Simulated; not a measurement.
# Sn2Tl2AsS6, a composed functional: a self-consistent calculation at fixed positions

Program: an electronic-structure code (development build), plane waves with its own PAW datasets. The cell is a crystal's, with a point defect. It was generated, and needn't be a real material.

## Input

Lengths are in Å, energies in eV and positions fractional. Keys for the starting density, mixing and convergence are left out.

```yaml
crystal:
  lattice:
    - [6.737398, 0.01878, -0.029453]
    - [-3.352435, 5.874807, 0.025313]
    - [-0.031587, 0.01311, 7.309518]
  atoms:
    - { symbol: Sn, position: [0.009236, 0.000709, 0.010564] }
    - { symbol: Tl, position: [0.352133, 0.672349, 0.369183] }
    - { symbol: Tl, position: [0.666452, 0.302688, 0.619543] }
    - { symbol: Sn, position: [0.331397, 0.673982, 0.922012] }
    - { symbol: As, position: [0.623702, 0.315753, 0.071083] }
    - { symbol: S, position: [0.161407, 0.312469, 0.775988] }
    - { symbol: S, position: [0.696109, 0.869037, 0.761225] }
    - { symbol: S, position: [0.127986, 0.786971, 0.748819] }
    - { symbol: S, position: [0.785433, 0.689661, 0.2288] }
    - { symbol: S, position: [0.33553, 0.14, 0.224521] }
    - { symbol: S, position: [0.858469, 0.187003, 0.222653] }
kpoints:
  mp_grid: { grid: [3, 3, 3], shift: [0.5, 0.5, 0.5] }
magnetization:
  spin_polarized: false
scf:
  occupations: { method: fermi_dirac, width: 0.0145 }
  lower_state_search: "off"
hamiltonian:
  pseudopotentials: { kind: paw }
  xc: { exchange: rpw86, correlation: pbe }
basis:
  ecutwfc: 420
```

## Result

- Free energy: -45588.7923 eV per cell, -4144.4357 eV per atom (its zero depends on the PAW datasets)
- Energy extrapolated to zero smearing: -45588.7894 eV per cell
- Valence electrons: 105
- k-points at the start of the run: 14
- Spin: not polarised

Electrons near each atom are the smooth valence density's integral over a sphere (radii in Å: Sn 1.40, Tl 1.40, As 1.40, S 1.32). The spheres may overlap, only waves up to 11 Å⁻¹ are summed, and the values aren't ionic charges.

| Atom | Electrons |
|---|---|
| Sn 1 | 12.31 |
| Tl 2 | 11.12 |
| Tl 3 | 11.11 |
| Sn 4 | 12.47 |
| As 5 | 14.18 |
| S 6 | 5.34 |
| S 7 | 5.29 |
| S 8 | 5.37 |
| S 9 | 5.26 |
| S 10 | 5.56 |
| S 11 | 5.27 |

Long-wave Fourier components of the smooth valence density, as its integral over the cell times exp(-iG·r), in electrons:

| h k l | d, Å | Re | Im |
|---|---|---|---|
| 0 0 1 | 7.309 | 23.2 | -1.23 |
| 0 1 0 | 5.884 | -1.74 | -2.18 |
| 1 0 0 | 5.861 | -9.15 | 0.33 |
| 1 -1 0 | 5.833 | -5.21 | -0.33 |
| 0 1 1 | 4.592 | 4.13 | -2.21 |
| 1 0 -1 | 4.585 | 2.78 | -5.49 |
| 1 -1 -1 | 4.580 | 13.8 | 0.55 |
| 0 1 -1 | 4.575 | 11.0 | -1.89 |
| 1 0 1 | 4.560 | 9.09 | 2.18 |
| 1 -1 1 | 4.538 | 5.66 | -6.59 |
| 0 0 2 | 3.655 | 1.25 | -3.69 |
| 1 1 0 | 3.398 | 36.3 | 3.91 |
| 1 -2 0 | 3.382 | 37.4 | -2.74 |
| 2 -1 0 | 3.369 | 35.4 | 4.06 |

This state isn't known to be the ground state.
